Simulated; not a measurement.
# Cd2Cr4O8, a composed functional: a self-consistent calculation at fixed positions

Program: an electronic-structure code (development build), plane waves with its own PAW datasets. The cell is a known structure type with other elements put in, then strained and with its atoms displaced. It was generated, and needn't be a real material.

## Input

Lengths are in Å, energies in eV and positions fractional. Keys for the starting density, mixing and convergence are left out.

```yaml
crystal:
  lattice:
    - [0.005455, 4.294442, 4.333001]
    - [4.333805, -0.001819, 4.340276]
    - [4.324736, 4.292648, 0.00725]
  atoms:
    - { symbol: Cd, position: [0.365218, 0.381897, 0.362694] }
    - { symbol: Cd, position: [0.592679, 0.638044, 0.641096] }
    - { symbol: Cr, position: [0.017333, 0.005224, 0.961124] }
    - { symbol: Cr, position: [0.496727, 0.983305, 0.015487] }
    - { symbol: Cr, position: [0.043773, 0.987939, 0.516894] }
    - { symbol: Cr, position: [0.027423, 0.551342, 0.966241] }
    - { symbol: O, position: [0.243517, 0.294034, 0.200112] }
    - { symbol: O, position: [0.20758, 0.804846, 0.717971] }
    - { symbol: O, position: [0.217341, 0.2364, 0.801774] }
    - { symbol: O, position: [0.811579, 0.195689, 0.729286] }
    - { symbol: O, position: [0.811337, 0.225478, 0.200053] }
    - { symbol: O, position: [0.693375, 0.761157, 0.831744] }
    - { symbol: O, position: [0.237174, 0.802361, 0.234154] }
    - { symbol: O, position: [0.752773, 0.785353, 0.145679] }
kpoints:
  mp_grid: { grid: [4, 4, 4], shift: [0.0, 0.0, 0.5] }
magnetization:
  spin_polarized: false
scf:
  occupations: { method: fermi_dirac, width: 0.023 }
  lower_state_search: "off"
hamiltonian:
  pseudopotentials: { kind: paw }
  xc: { exchange: { slater: 0.64, pbe: 0.36 }, correlation: lyp }
basis:
  ecutwfc: 420
```

## Result

- Free energy: -34004.4059 eV per cell, -2428.8861 eV per atom (its zero depends on the PAW datasets)
- Energy extrapolated to zero smearing: -34004.3913 eV per cell
- Valence electrons: 144
- k-points at the start of the run: 32
- Spin: not polarised

Electrons near each atom are the smooth valence density's integral over a sphere (radii in Å: Cd 1.40, Cr 1.40, O 0.95). The spheres may overlap, only waves up to 11 Å⁻¹ are summed, and the values aren't ionic charges.

| Atom | Electrons |
|---|---|
| Cd 1 | 19.21 |
| Cd 2 | 18.98 |
| Cr 3 | 14.30 |
| Cr 4 | 14.85 |
| Cr 5 | 15.00 |
| Cr 6 | 14.19 |
| O 7 | 5.73 |
| O 8 | 6.07 |
| O 9 | 5.64 |
| O 10 | 5.71 |
| O 11 | 5.55 |
| O 12 | 5.69 |
| O 13 | 5.67 |
| O 14 | 5.79 |

Long-wave Fourier components of the smooth valence density, as the integral over the cell of the density times exp(-iG·r), in electrons:

| h k l | d, Å | Re | Im |
|---|---|---|---|
| 0 1 0 | 4.993 | 7.30 | 6.61 |
| 1 1 1 | 4.990 | -3.22 | 8.58 |
| 1 0 0 | 4.982 | 2.99 | -10.9 |
| 0 0 1 | 4.979 | 11.0 | 6.07 |
| 1 1 0 | 4.333 | 3.17 | -3.36 |
| 0 1 1 | 4.327 | -3.60 | 7.51 |
| 1 0 1 | 4.295 | -0.86 | 10.8 |
| 1 2 1 | 3.067 | -29.4 | -7.38 |
| 1 0 -1 | 3.057 | 25.8 | 0.54 |
| 0 1 -1 | 3.050 | 28.5 | 0.03 |
| 2 1 1 | 3.050 | -24.1 | 5.26 |
| 1 -1 0 | 3.049 | 28.3 | 6.30 |
| 1 1 2 | 3.047 | -31.6 | -3.34 |
| 1 2 0 | 2.613 | 35.1 | -11.6 |

This state isn't known to be the ground state. Spin polarisation was switched off, and a magnetic state may lie much lower.
